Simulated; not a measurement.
# PB2, a composed functional: a self-consistent calculation at fixed positions

Program: an electronic-structure code (development build), plane waves with its own PAW datasets. The cell is a known structure type with other elements put in, at an estimated volume. It was generated, and needn't be a real material.

## Input

Lengths are in Å, energies in eV and positions fractional. Keys for the starting density, mixing and convergence are left out.

```yaml
crystal:
  lattice:
    - [3.058956, 0.0, 0.0]
    - [-1.529478, 2.649137, 0.0]
    - [0.0, 0.0, 3.089343]
  atoms:
    - { symbol: P, position: [0.0, 0.0, 0.0] }
    - { symbol: B, position: [0.3333, 0.6667, 0.5] }
    - { symbol: B, position: [0.6666, 0.3333, 0.5] }
kpoints:
  mp_grid: { grid: [7, 7, 6], shift: [0.0, 0.0, 0.0] }
magnetization:
  spin_polarized: false
scf:
  occupations: { method: fermi_dirac }
  lower_state_search: "off"
hamiltonian:
  pseudopotentials: { kind: paw }
  xc: { exchange: r2scan, correlation: pbe }
basis:
  ecutwfc: 500
```

## Result

- Free energy: -1068.9274 eV per cell, -356.3091 eV per atom (its zero depends on the PAW datasets)
- Energy extrapolated to zero smearing: -1068.9173 eV per cell
- Valence electrons: 11
- k-points at the start of the run: 64
- Spin: not polarised

Electrons near each atom are the smooth valence density's integral over a sphere (radii in Å: P 1.39, B 1.15). The spheres may overlap, only waves up to 11 Å⁻¹ are summed, and the values aren't ionic charges.

| Atom | Electrons |
|---|---|
| P 1 | 4.89 |
| B 2 | 3.33 |
| B 3 | 3.33 |

Long-wave Fourier components of the smooth valence density, as its integral over the cell times exp(-iG·r), in electrons:

| h k l | d, Å | Re | Im |
|---|---|---|---|
| 0 0 1 | 3.089 | -1.07 | 0.00 |
| 0 1 0 | 2.649 | 0.12 | 0.00 |
| 1 0 0 | 2.649 | 0.12 | 0.00 |
| 1 -1 0 | 2.649 | 0.12 | 0.00 |
| 0 1 1 | 2.011 | 0.89 | 0.00 |
| 0 1 -1 | 2.011 | 0.89 | 0.00 |
| 1 0 1 | 2.011 | 0.89 | 0.00 |
| 1 0 -1 | 2.011 | 0.89 | 0.00 |
| 1 -1 1 | 2.011 | 0.89 | 0.00 |
| 1 -1 -1 | 2.011 | 0.89 | 0.00 |
| 0 0 2 | 1.545 | 0.05 | 0.00 |
| 1 1 0 | 1.530 | -0.25 | 0.00 |
| 1 -2 0 | 1.530 | -0.25 | 0.00 |
| 2 -1 0 | 1.530 | -0.25 | 0.00 |

This state isn't known to be the ground state.
